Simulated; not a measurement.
# NiCl2, HSE06: a self-consistent calculation at fixed positions

Program: an electronic-structure code (development build), plane waves with its own PAW datasets. The cell is a known structure type with other elements put in, at an estimated volume. It was generated, and needn't be a real material.

## Input

Lengths are in Å, energies in eV and positions fractional. Keys for the starting density, mixing and convergence are left out.

```yaml
crystal:
  lattice:
    - [1.13466777, -3.48904658, 0.0]
    - [0.0, 1.92902322, -3.12086584]
    - [5.93164758, 0.0, 0.0]
  atoms:
    - { symbol: Ni, position: [0.0, 0.0, 0.0], spin: 2.0 }
    - { symbol: Cl, position: [0.5, 0.75, 0.75], spin: 0.0 }
    - { symbol: Cl, position: [0.5, 0.25, 0.25], spin: 0.0 }
kpoints:
  mp_grid: { grid: [6, 6, 3], shift: [0, 0, 0] }
magnetization:
  spin_polarized: true
scf:
  occupations: { method: fermi_dirac }
hamiltonian:
  pseudopotentials: { kind: paw }
  xc: hse06
basis:
  ecutwfc: 420
```

## Result

- Free energy: -8001.2896 eV per cell, -2667.0965 eV per atom (its zero depends on the PAW datasets)
- Energy extrapolated to zero smearing: -8001.2896 eV per cell
- Valence electrons: 32
- k-points at the start of the run: 34
- Spin: collinear
- Total spin moment of the cell: about 2.0 μB

Electrons near each atom are the smooth valence density's integral over a sphere (radii in Å: Ni 1.38, Cl 1.28). The spheres may overlap, only waves up to 11 Å⁻¹ are summed, and the values aren't ionic charges. The spin moments are the program's own, from other spheres that don't overlap.

| Atom | Electrons | Spin moment, μB |
|---|---|---|
| Ni 1 | 16.89 | 1.73 |
| Cl 2 | 6.22 | 0.12 |
| Cl 3 | 6.22 | 0.12 |

Long-wave Fourier components of the smooth valence density, as its integral over the cell times exp(-iG·r), in electrons:

| h k l | d, Å | Re | Im |
|---|---|---|---|
| 0 0 1 | 5.540 | 16.2 | 0.00 |
| 1 0 1 | 3.121 | 13.6 | 0.00 |
| 0 1 0 | 3.121 | 13.6 | 0.00 |
| 1 -1 0 | 3.121 | 13.6 | 0.00 |
| 1 -1 1 | 2.968 | 6.42 | 0.00 |
| 0 1 1 | 2.968 | 6.42 | 0.00 |
| 1 0 0 | 2.968 | 6.42 | 0.00 |
| 0 0 2 | 2.770 | 6.77 | 0.00 |
| 0 1 -1 | 2.524 | 17.4 | 0.00 |
| 1 0 2 | 2.524 | 17.4 | 0.00 |
| 1 -1 -1 | 2.524 | 17.4 | 0.00 |
| 1 -1 2 | 2.297 | 11.5 | 0.00 |
| 0 1 2 | 2.297 | 11.5 | 0.00 |
| 1 0 -1 | 2.297 | 11.5 | 0.00 |

This state isn't known to be the ground state.
